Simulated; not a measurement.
# Rh4Nd2, PBE: a self-consistent calculation at fixed positions

Program: an electronic-structure code (development build), plane waves with its own PAW datasets. The cell is a known structure type with other elements put in, then strained and with its atoms displaced. It was generated, and needn't be a real material.

## Input

Lengths are in Å, energies in eV and positions fractional. Keys for the starting density, mixing and convergence are left out.

```yaml
crystal:
  lattice:
    - [0.016577, 3.710365, 3.77641]
    - [3.742298, 0.004119, 3.788869]
    - [3.720467, 3.700993, 0.02595]
  atoms:
    - { symbol: Rh, position: [0.625485, 0.623716, 0.631761] }
    - { symbol: Rh, position: [0.131952, 0.618444, 0.627962] }
    - { symbol: Rh, position: [0.621574, 0.633791, 0.12117] }
    - { symbol: Rh, position: [0.622259, 0.127718, 0.624387] }
    - { symbol: Nd, position: [0.997137, 0.015613, 0.995856] }
    - { symbol: Nd, position: [0.237104, 0.249043, 0.253814] }
kpoints:
  mp_grid: { grid: [4, 4, 4], shift: [0.5, 0.0, 0.0] }
magnetization:
  spin_polarized: false
scf:
  occupations: { method: fermi_dirac }
  lower_state_search: "off"
hamiltonian:
  pseudopotentials: { kind: paw }
  xc: pbe
basis:
  ecutwfc: 420
```

## Result

- Free energy: -40274.7546 eV per cell, -6712.4591 eV per atom (its zero depends on the PAW datasets)
- Energy extrapolated to zero smearing: -40274.2793 eV per cell
- Valence electrons: 96
- k-points at the start of the run: 32
- Spin: not polarised

Electrons near each atom are the smooth valence density's integral over a sphere (radii in Å: Rh 1.40, Nd 1.40). The spheres may overlap, only waves up to 11 Å⁻¹ are summed, and the values aren't ionic charges.

| Atom | Electrons |
|---|---|
| Rh 1 | 16.46 |
| Rh 2 | 16.47 |
| Rh 3 | 16.47 |
| Rh 4 | 16.47 |
| Nd 5 | 11.72 |
| Nd 6 | 11.72 |

Long-wave Fourier components of the smooth valence density, as the integral over the cell of the density times exp(-iG·r), in electrons:

| h k l | d, Å | Re | Im |
|---|---|---|---|
| 1 1 1 | 4.327 | -10.2 | -10.3 |
| 0 1 0 | 4.321 | -9.74 | 8.61 |
| 1 0 0 | 4.302 | -9.66 | 9.12 |
| 0 0 1 | 4.287 | -9.10 | 10.7 |
| 1 1 0 | 3.769 | -0.33 | -1.41 |
| 0 1 1 | 3.723 | 0.39 | -0.45 |
| 1 0 1 | 3.704 | -0.09 | -0.13 |
| 1 2 1 | 2.663 | 10.8 | -0.48 |
| 2 1 1 | 2.647 | 10.8 | 1.91 |
| 0 1 -1 | 2.637 | 10.7 | 1.49 |
| 1 0 -1 | 2.635 | 10.7 | 1.29 |
| 1 -1 0 | 2.627 | 10.7 | 2.13 |
| 1 1 2 | 2.624 | 10.7 | 0.38 |
| 2 2 1 | 2.275 | 16.1 | -16.1 |

This state isn't known to be the ground state. Spin polarisation was switched off, and a magnetic state may lie much lower.
